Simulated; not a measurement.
# O8Au4Cr4, PBE +U: a self-consistent calculation at fixed positions

Program: an electronic-structure code (development build), plane waves with its own PAW datasets. The cell is a known structure type with other elements put in, at an estimated volume. It was generated, and needn't be a real material.

## Input

Lengths are in Å, energies in eV and positions fractional. Keys for the starting density, mixing and convergence are left out.

```yaml
crystal:
  lattice:
    - [1.41835133, 2.45665801, 0.0]
    - [-1.41835133, 2.45665801, 12.14763888]
    - [2.83670267, 0.0, 12.14763888]
  atoms:
    - { symbol: O, position: [0.4625, 0.2042, 0.8708] }
    - { symbol: O, position: [0.9625, 0.7042, 0.3708] }
    - { symbol: O, position: [0.21245, 0.12085, 0.45415] }
    - { symbol: O, position: [0.71245, 0.62085, 0.95415] }
    - { symbol: O, position: [0.2875, 0.3792, 0.0458] }
    - { symbol: O, position: [0.7875, 0.8792, 0.5458] }
    - { symbol: O, position: [0.03755, 0.29585, 0.62915] }
    - { symbol: O, position: [0.53755, 0.79585, 0.12915] }
    - { symbol: Au, position: [0.375, 0.2917, 0.9583] }
    - { symbol: Au, position: [0.875, 0.7917, 0.4583] }
    - { symbol: Au, position: [0.12495, 0.20835, 0.54165] }
    - { symbol: Au, position: [0.62495, 0.70835, 0.04165] }
    - { symbol: Cr, position: [0.0, 0.0, 0.0], spin: 3.0 }
    - { symbol: Cr, position: [0.5, 0.5, 0.5], spin: 3.0 }
    - { symbol: Cr, position: [0.25, 0.75, 0.75], spin: -3.0 }
    - { symbol: Cr, position: [0.75, 0.25, 0.25], spin: -3.0 }
kpoints:
  mp_grid: { grid: [6, 4, 4], shift: [0.0, 0.5, 0.5] }
magnetization:
  spin_polarized: true
scf:
  occupations: { method: gaussian, width: 0.0196 }
hamiltonian:
  pseudopotentials: { kind: paw }
  xc: pbe
  hubbard:
    projectors: all-electron-ortho-atomic
    sites: [{ species: Cr, l: d, u_eff: 6.01 }]
basis:
  ecutwfc: 420
```

## Result

- Free energy: -70630.5081 eV per cell, -4414.4068 eV per atom (its zero depends on the PAW datasets)
- Energy extrapolated to zero smearing: -70630.5081 eV per cell
- Valence electrons: 180
- k-points at the start of the run: 48
- Spin: collinear
- Total spin moment of the cell: about 0.0 μB

Electrons near each atom are the smooth valence density's integral over a sphere (radii in Å: O 0.95, Au 1.40, Cr 1.40). The spheres may overlap, only waves up to 11 Å⁻¹ are summed, and the values aren't ionic charges. The spin moments are the program's own, from other spheres that don't overlap.

| Atom | Electrons | Spin moment, μB |
|---|---|---|
| O 1 | 5.90 | -0.04 |
| O 2 | 5.90 | -0.04 |
| O 3 | 5.90 | 0.04 |
| O 4 | 5.90 | 0.04 |
| O 5 | 5.90 | 0.04 |
| O 6 | 5.90 | 0.04 |
| O 7 | 5.90 | -0.04 |
| O 8 | 5.90 | -0.04 |
| Au 9 | 17.95 | 0.00 |
| Au 10 | 17.95 | 0.00 |
| Au 11 | 17.95 | 0.00 |
| Au 12 | 17.95 | 0.00 |
| Cr 13 | 15.26 | 2.34 |
| Cr 14 | 15.26 | 2.34 |
| Cr 15 | 15.26 | -2.34 |
| Cr 16 | 15.26 | -2.34 |

Long-wave Fourier components of the smooth valence density, as its integral over the cell times exp(-iG·r), in electrons:

| h k l | d, Å | Re | Im |
|---|---|---|---|
| 0 2 2 | 6.074 | 9.06 | 0.00 |
| 0 4 4 | 3.037 | 74.2 | 0.00 |
| 1 1 0 | 2.457 | -2.02 | 0.00 |
| 0 1 -1 | 2.457 | -2.03 | 0.01 |
| 1 0 1 | 2.457 | -2.03 | -0.01 |
| 1 2 1 | 2.408 | 43.8 | 0.00 |
| 1 0 -1 | 2.408 | -43.8 | 0.00 |
| 0 0 2 | 2.408 | 43.8 | 0.01 |
| 0 2 0 | 2.408 | -43.8 | 0.01 |
| 1 1 2 | 2.408 | -43.8 | -0.01 |
| 1 -1 0 | 2.408 | 43.8 | 0.01 |
| 1 3 2 | 2.277 | 38.9 | 0.00 |
| 1 -1 -2 | 2.277 | 39.0 | 0.00 |
| 0 1 3 | 2.277 | 39.0 | 0.00 |

This state isn't known to be the ground state.
